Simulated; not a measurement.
# RbZn4As3, HSE06: a self-consistent calculation at fixed positions

Program: an electronic-structure code (development build), plane waves with its own PAW datasets. The cell is a known structure type with other elements put in, at an estimated volume, with no exact symmetry. It was generated, and needn't be a real material.

## Input

Lengths are in Å, energies in eV and positions fractional. Keys for the starting density, mixing and convergence are left out.

```yaml
crystal:
  lattice:
    - [4.20047143, -0.01710413, -0.00639449]
    - [-0.01710413, 4.18896336, 0.03122653]
    - [-0.01586258, 0.07745664, 10.51213097]
  atoms:
    - { symbol: Rb, position: [0.973375, 0.05225, 0.493035] }
    - { symbol: Zn, position: [0.978892, 0.539086, 0.15549] }
    - { symbol: Zn, position: [0.493451, 0.970031, 0.156084] }
    - { symbol: Zn, position: [0.011448, 0.47674, 0.845143] }
    - { symbol: Zn, position: [0.485656, 0.987199, 0.839704] }
    - { symbol: As, position: [0.514819, 0.477051, 0.262067] }
    - { symbol: As, position: [0.525311, 0.439394, 0.720017] }
    - { symbol: As, position: [0.976584, 0.971198, 0.988376] }
kpoints:
  mp_grid: { grid: [3, 3, 1], shift: [0, 0, 0] }
magnetization:
  spin_polarized: false
scf:
  occupations: { method: gaussian, width: 0.0136 }
hamiltonian:
  pseudopotentials: { kind: paw }
  xc: hse06
basis:
  ecutwfc: 420
```

## Result

The hybrid ran on the mesh above. Its free energy and density were then corrected to a 4×4×2 mesh, by adding the change that a PBE run showed between the two meshes.

- Free energy: -31119.7257 eV per cell, -3889.9657 eV per atom (its zero depends on the PAW datasets)
- Valence electrons: 102
- k-points at the start of the run: 5
- Spin: not polarised

Electrons near each atom are the smooth valence density's integral over a sphere (radii in Å: Rb 1.40, Zn 1.40, As 1.40). The spheres may overlap, only waves up to 11 Å⁻¹ are summed, and the values aren't ionic charges.

| Atom | Electrons |
|---|---|
| Rb 1 | 7.45 |
| Zn 2 | 11.41 |
| Zn 3 | 11.36 |
| Zn 4 | 11.34 |
| Zn 5 | 11.39 |
| As 6 | 14.38 |
| As 7 | 14.27 |
| As 8 | 14.29 |

Long-wave Fourier components of the smooth valence density, as its integral over the cell times exp(-iG·r), in electrons:

| h k l | d, Å | Re | Im |
|---|---|---|---|
| 0 0 1 | 10.511 | 27.9 | 0.67 |
| 0 0 2 | 5.256 | -21.7 | -0.56 |
| 1 0 0 | 4.200 | -6.59 | 5.12 |
| 0 1 0 | 4.189 | -5.82 | -2.40 |
| 0 1 1 | 3.911 | 15.4 | 8.37 |
| 1 0 -1 | 3.904 | 8.37 | -0.77 |
| 1 0 1 | 3.897 | 10.7 | 0.82 |
| 0 1 -1 | 3.871 | 2.81 | 5.12 |
| 0 0 3 | 3.504 | -21.3 | 2.58 |
| 0 1 2 | 3.299 | 36.6 | 8.08 |
| 1 0 -2 | 3.286 | 33.8 | -4.48 |
| 1 0 2 | 3.276 | 38.1 | 4.52 |
| 0 1 -2 | 3.252 | 30.9 | 0.69 |
| 1 -1 0 | 2.978 | -0.53 | -6.10 |

This state isn't known to be the ground state.
